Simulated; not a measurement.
# Ti2Pr2Si2, PBE: a self-consistent calculation at fixed positions

Program: an electronic-structure code (development build), plane waves with its own PAW datasets. The cell is a known structure type with other elements put in, then strained and with its atoms displaced. It was generated, and needn't be a real material.

## Input

Lengths are in Å, energies in eV and positions fractional. Keys for the starting density, mixing and convergence are left out.

```yaml
crystal:
  lattice:
    - [4.125325, -0.104769, -0.005242]
    - [-0.104769, 4.298004, 0.021455]
    - [-0.010024, 0.041024, 7.988306]
  atoms:
    - { symbol: Ti, position: [0.758423, 0.276584, 0.934391] }
    - { symbol: Ti, position: [0.212186, 0.697275, 0.996104] }
    - { symbol: Pr, position: [0.22757, 0.283174, 0.645866] }
    - { symbol: Pr, position: [0.674731, 0.715496, 0.350083] }
    - { symbol: Si, position: [0.253249, 0.31577, 0.199868] }
    - { symbol: Si, position: [0.755742, 0.676041, 0.794104] }
kpoints:
  mp_grid: { grid: [5, 4, 3], shift: [0.5, 0.0, 0.0] }
magnetization:
  spin_polarized: false
scf:
  occupations: { method: fermi_dirac }
  lower_state_search: "off"
hamiltonian:
  pseudopotentials: { kind: paw }
  xc: pbe
basis:
  ecutwfc: 420
```

## Result

- Free energy: -20139.0173 eV per cell, -3356.5029 eV per atom (its zero depends on the PAW datasets)
- Energy extrapolated to zero smearing: -20138.5124 eV per cell
- Valence electrons: 58
- k-points at the start of the run: 31
- Spin: not polarised

Electrons near each atom are the smooth valence density's integral over a sphere (radii in Å: Ti 1.40, Pr 1.40, Si 1.40). The spheres may overlap, only waves up to 11 Å⁻¹ are summed, and the values aren't ionic charges.

| Atom | Electrons |
|---|---|
| Ti 1 | 11.22 |
| Ti 2 | 11.02 |
| Pr 3 | 10.47 |
| Pr 4 | 10.43 |
| Si 5 | 3.40 |
| Si 6 | 3.88 |

Long-wave Fourier components of the smooth valence density, as its integral over the cell times exp(-iG·r), in electrons:

| h k l | d, Å | Re | Im |
|---|---|---|---|
| 0 0 1 | 7.988 | 9.65 | 4.59 |
| 0 1 0 | 4.294 | -10.2 | -0.51 |
| 1 0 0 | 4.122 | 0.13 | -0.55 |
| 0 0 2 | 3.994 | 6.89 | 6.76 |
| 0 1 1 | 3.798 | 8.80 | -0.25 |
| 0 1 -1 | 3.766 | -14.4 | 1.12 |
| 1 0 -1 | 3.666 | -0.39 | -3.78 |
| 1 0 1 | 3.659 | 7.91 | 3.87 |
| 1 -1 0 | 3.050 | -1.73 | 3.10 |
| 0 1 2 | 2.939 | -8.04 | 0.62 |
| 0 1 -2 | 2.910 | 4.34 | 2.77 |
| 1 1 0 | 2.902 | 1.73 | -0.73 |
| 1 0 -2 | 2.871 | 17.8 | 0.41 |
| 1 0 2 | 2.865 | -12.7 | -4.71 |

This state isn't known to be the ground state.
